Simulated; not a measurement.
# Ti2, r2SCAN: a self-consistent calculation at fixed positions

Program: an electronic-structure code (development build), plane waves with its own PAW datasets. The system is an isolated atom, molecule or cluster in a periodic box.

## Input

Lengths are in Å, energies in eV and positions fractional. Keys for the starting density, mixing and convergence are left out.

```yaml
crystal:
  lattice:
    - [15.616972, 0.0, 0.0]
    - [0.0, 11.398457, 0.0]
    - [0.0, 0.0, 10.683142]
  atoms:
    - { symbol: Ti, position: [0.756896, 0.632103, 0.596548] }
    - { symbol: Ti, position: [0.509623, 0.811039, 0.571267] }
kpoints:
  mp_grid: { grid: [1, 1, 1], shift: [0.0, 0.0, 0.0] }
magnetization:
  spin_polarized: false
scf:
  occupations: { method: fermi_dirac }
  lower_state_search: "off"
hamiltonian:
  pseudopotentials: { kind: paw }
  xc: r2scan
basis:
  ecutwfc: 500
```

## Result

- Free energy: -4996.0155 eV per cell, -2498.0078 eV per atom (its zero depends on the PAW datasets)
- Energy extrapolated to zero smearing: -4995.7559 eV per cell
- Valence electrons: 24
- k-points at the start of the run: 1
- Spin: not polarised

Electrons near each atom are the smooth valence density's integral over a sphere (radii in Å: Ti 1.40). The spheres may overlap, only waves up to 11 Å⁻¹ are summed, and the values aren't ionic charges.

| Atom | Electrons |
|---|---|
| Ti 1 | 10.30 |
| Ti 2 | 10.30 |

Long-wave Fourier components of the smooth valence density, as its integral over the cell times exp(-iG·r), in electrons:

| h k l | d, Å | Re | Im |
|---|---|---|---|
| 1 0 0 | 15.617 | -11.2 | 12.4 |
| 0 1 0 | 11.399 | -3.43 | 19.0 |
| 0 0 1 | 10.683 | -19.5 | 11.3 |
| 1 1 0 | 9.207 | -13.3 | -17.1 |
| 1 -1 0 | 9.207 | 4.45 | 2.76 |
| 1 0 1 | 8.817 | 2.97 | -14.2 |
| 1 0 -1 | 8.817 | 16.1 | -5.17 |
| 2 0 0 | 7.809 | -0.05 | -0.50 |
| 0 1 1 | 7.795 | -6.53 | -18.0 |
| 0 1 -1 | 7.795 | 11.2 | -13.2 |
| 1 1 1 | 6.974 | 18.7 | 7.56 |
| 1 1 -1 | 6.974 | 2.73 | 20.7 |
| 1 -1 1 | 6.974 | -3.33 | -0.09 |
| 1 -1 -1 | 6.974 | -3.09 | -5.80 |

This state isn't known to be the ground state.
